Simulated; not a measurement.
# Fe2O4, PBEsol +U: a self-consistent calculation at fixed positions

Program: an electronic-structure code (development build), plane waves with its own PAW datasets. The cell is a known structure type with other elements put in, at an estimated volume. It was generated, and needn't be a real material.

## Input

Lengths are in Å, energies in eV and positions fractional. Keys for the starting density, mixing and convergence are left out.

```yaml
crystal:
  lattice:
    - [4.62198991, 0.0, 0.0]
    - [0.0, 4.62198991, 0.0]
    - [0.0, 0.0, 3.03827282]
  atoms:
    - { symbol: Fe, position: [0.0, 0.0, 0.0], spin: 4.0 }
    - { symbol: Fe, position: [0.5, 0.5, 0.5], spin: 4.0 }
    - { symbol: O, position: [0.304, 0.304, 0.0] }
    - { symbol: O, position: [0.696, 0.696, 0.0] }
    - { symbol: O, position: [0.804, 0.196, 0.5] }
    - { symbol: O, position: [0.196, 0.804, 0.5] }
kpoints:
  mp_grid: { grid: [4, 4, 6], shift: [0.5, 0.5, 0.5] }
magnetization:
  spin_polarized: true
scf:
  occupations: { method: fermi_dirac }
hamiltonian:
  pseudopotentials: { kind: paw }
  xc: pbesol
  hubbard:
    projectors: all-electron-ortho-atomic
    sites: [{ species: Fe, l: d, u_eff: 6.02 }]
basis:
  ecutwfc: 420
```

## Result

- Free energy: -11130.6898 eV per cell, -1855.1150 eV per atom (its zero depends on the PAW datasets)
- Energy extrapolated to zero smearing: -11130.6502 eV per cell
- Valence electrons: 56
- k-points at the start of the run: 9
- Spin: collinear
- Total spin moment of the cell: about 8.1 μB

Electrons near each atom are the smooth valence density's integral over a sphere (radii in Å: Fe 1.40, O 0.95). The spheres may overlap, only waves up to 11 Å⁻¹ are summed, and the values aren't ionic charges. The spin moments are the program's own, from other spheres that don't overlap.

| Atom | Electrons | Spin moment, μB |
|---|---|---|
| Fe 1 | 15.88 | 3.75 |
| Fe 2 | 15.88 | 3.75 |
| O 3 | 5.60 | -0.03 |
| O 4 | 5.60 | -0.03 |
| O 5 | 5.60 | -0.03 |
| O 6 | 5.60 | -0.03 |

Long-wave Fourier components of the smooth valence density, as its integral over the cell times exp(-iG·r), in electrons:

| h k l | d, Å | Re | Im |
|---|---|---|---|
| 1 1 0 | 3.268 | 25.0 | 0.00 |
| 1 -1 0 | 3.268 | 25.0 | 0.00 |
| 0 1 1 | 2.539 | 14.8 | 0.00 |
| 0 1 -1 | 2.539 | 14.8 | 0.00 |
| 1 0 1 | 2.539 | 14.8 | 0.00 |
| 1 0 -1 | 2.539 | 14.8 | 0.00 |
| 0 2 0 | 2.311 | 7.77 | 0.00 |
| 2 0 0 | 2.311 | 7.77 | 0.00 |
| 1 1 1 | 2.225 | -12.2 | 0.00 |
| 1 1 -1 | 2.225 | -12.2 | 0.00 |
| 1 -1 1 | 2.225 | 12.2 | 0.00 |
| 1 -1 -1 | 2.225 | 12.2 | 0.00 |
| 1 2 0 | 2.067 | 7.40 | 0.00 |
| 1 -2 0 | 2.067 | -7.40 | 0.00 |

This state isn't known to be the ground state.
